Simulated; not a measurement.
# HgPd, a composed functional: a self-consistent calculation at fixed positions

Program: an electronic-structure code (development build), plane waves with its own PAW datasets. The cell is a known structure type with other elements put in, then strained and with its atoms displaced. It was generated, and needn't be a real material.

## Input

Lengths are in Å, energies in eV and positions fractional. Keys for the starting density, mixing and convergence are left out.

```yaml
crystal:
  lattice:
    - [-0.00821, 2.781612, 2.775489]
    - [2.786352, -0.011171, 2.77845]
    - [2.779926, 2.778148, -0.004745]
  atoms:
    - { symbol: Hg, position: [0.979819, 0.99107, 0.037235] }
    - { symbol: Pd, position: [0.223966, 0.254228, 0.210088] }
kpoints:
  mp_grid: { grid: [3, 3, 3], shift: [0, 0, 0] }
magnetization:
  spin_polarized: false
scf:
  occupations: { method: fermi_dirac, width: 0.0171 }
hamiltonian:
  pseudopotentials: { kind: paw }
  xc:
    exchange: pbe
    correlation: pbe
    exx: { coeff: 0.416, omega: 0.129 }
basis:
  ecutwfc: 420
```

## Result

The hybrid ran on the mesh above. Its free energy and density were then corrected to a 6×6×6 mesh, by adding the change that a PBE run showed between the two meshes.

- Free energy: -20793.5805 eV per cell, -10396.7903 eV per atom (its zero depends on the PAW datasets)
- Valence electrons: 38
- k-points at the start of the run: 14
- Spin: not polarised

Electrons near each atom are the smooth valence density's integral over a sphere (radii in Å: Hg 1.40, Pd 1.40). The spheres may overlap, only waves up to 11 Å⁻¹ are summed, and the values aren't ionic charges.

| Atom | Electrons |
|---|---|
| Hg 1 | 19.12 |
| Pd 2 | 17.90 |

Long-wave Fourier components of the smooth valence density, as its integral over the cell times exp(-iG·r), in electrons:

| h k l | d, Å | Re | Im |
|---|---|---|---|
| 0 1 0 | 3.223 | 12.9 | -11.6 |
| 1 0 0 | 3.218 | 15.1 | -10.5 |
| 0 0 1 | 3.213 | 15.9 | -15.0 |
| 1 1 1 | 3.205 | 8.45 | 10.7 |
| 0 1 1 | 2.787 | 0.78 | -4.55 |
| 1 0 1 | 2.785 | 1.56 | -5.72 |
| 1 1 0 | 2.779 | 0.59 | 0.62 |
| 1 -1 0 | 1.975 | 14.9 | 1.94 |
| 0 1 -1 | 1.970 | 14.3 | 0.17 |
| 1 0 -1 | 1.969 | 14.4 | 2.05 |
| 1 2 1 | 1.967 | 14.5 | 2.64 |
| 1 1 2 | 1.965 | 13.1 | 2.22 |
| 2 1 1 | 1.965 | 13.8 | 4.42 |
| 1 -1 1 | 1.683 | 7.96 | -5.92 |

This state isn't known to be the ground state.
